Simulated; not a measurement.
# CH3Cl, r2SCAN: a self-consistent calculation at fixed positions

Program: an electronic-structure code (development build), plane waves with its own PAW datasets. The system is an isolated atom, molecule or cluster in a periodic box.

## Input

Lengths are in Å, energies in eV and positions fractional. Keys for the starting density, mixing and convergence are left out.

```yaml
crystal:
  lattice:
    - [11.292096, 0.0, 0.0]
    - [0.0, 10.800878, 0.0]
    - [0.0, 0.0, 11.106602]
  atoms:
    - { symbol: C, position: [0.474169772, 0.506601249, 0.495871415] }
    - { symbol: H, position: [0.442258806, 0.424109581, 0.456259317] }
    - { symbol: Cl, position: [0.594339639, 0.562499584, 0.412435381] }
    - { symbol: H, position: [0.501138766, 0.491428489, 0.587564619] }
    - { symbol: H, position: [0.405660361, 0.575890419, 0.497560368] }
kpoints:
  mp_grid: { grid: [1, 1, 1], shift: [0.0, 0.0, 0.0] }
magnetization:
  spin_polarized: false
scf:
  occupations: { method: gaussian, width: 0.0264 }
  lower_state_search: "off"
hamiltonian:
  pseudopotentials: { kind: paw }
  xc: r2scan
basis:
  ecutwfc: 500
```

## Result

- Free energy: -1384.2462 eV per cell, -276.8492 eV per atom (its zero depends on the PAW datasets)
- Energy extrapolated to zero smearing: -1384.2462 eV per cell
- Valence electrons: 14
- k-points at the start of the run: 1
- Spin: not polarised

Electrons near each atom are the smooth valence density's integral over a sphere (radii in Å: C 1.06, H 0.66, Cl 1.28). The spheres may overlap, only waves up to 11 Å⁻¹ are summed, and the values aren't ionic charges.

| Atom | Electrons |
|---|---|
| C 1 | 4.59 |
| H 2 | 0.92 |
| Cl 3 | 6.39 |
| H 4 | 0.90 |
| H 5 | 0.90 |

Long-wave Fourier components of the smooth valence density, as its integral over the cell times exp(-iG·r), in electrons:

| h k l | d, Å | Re | Im |
|---|---|---|---|
| 1 0 0 | 11.292 | -12.0 | 2.36 |
| 0 0 1 | 11.107 | -12.2 | -3.44 |
| 0 1 0 | 10.801 | -12.6 | 2.70 |
| 1 0 1 | 7.918 | 12.3 | 0.98 |
| 1 0 -1 | 7.918 | 8.72 | -4.38 |
| 1 1 0 | 7.805 | 9.57 | -4.12 |
| 1 -1 0 | 7.805 | 12.1 | 0.11 |
| 0 1 1 | 7.743 | 12.2 | 0.74 |
| 0 1 -1 | 7.743 | 9.82 | -5.18 |
| 1 1 1 | 6.386 | -11.0 | 1.55 |
| 1 1 -1 | 6.386 | -6.01 | 4.77 |
| 1 -1 1 | 6.386 | -11.1 | -3.29 |
| 1 -1 -1 | 6.386 | -9.93 | 2.68 |
| 2 0 0 | 5.646 | 7.22 | -2.99 |

This state isn't known to be the ground state.
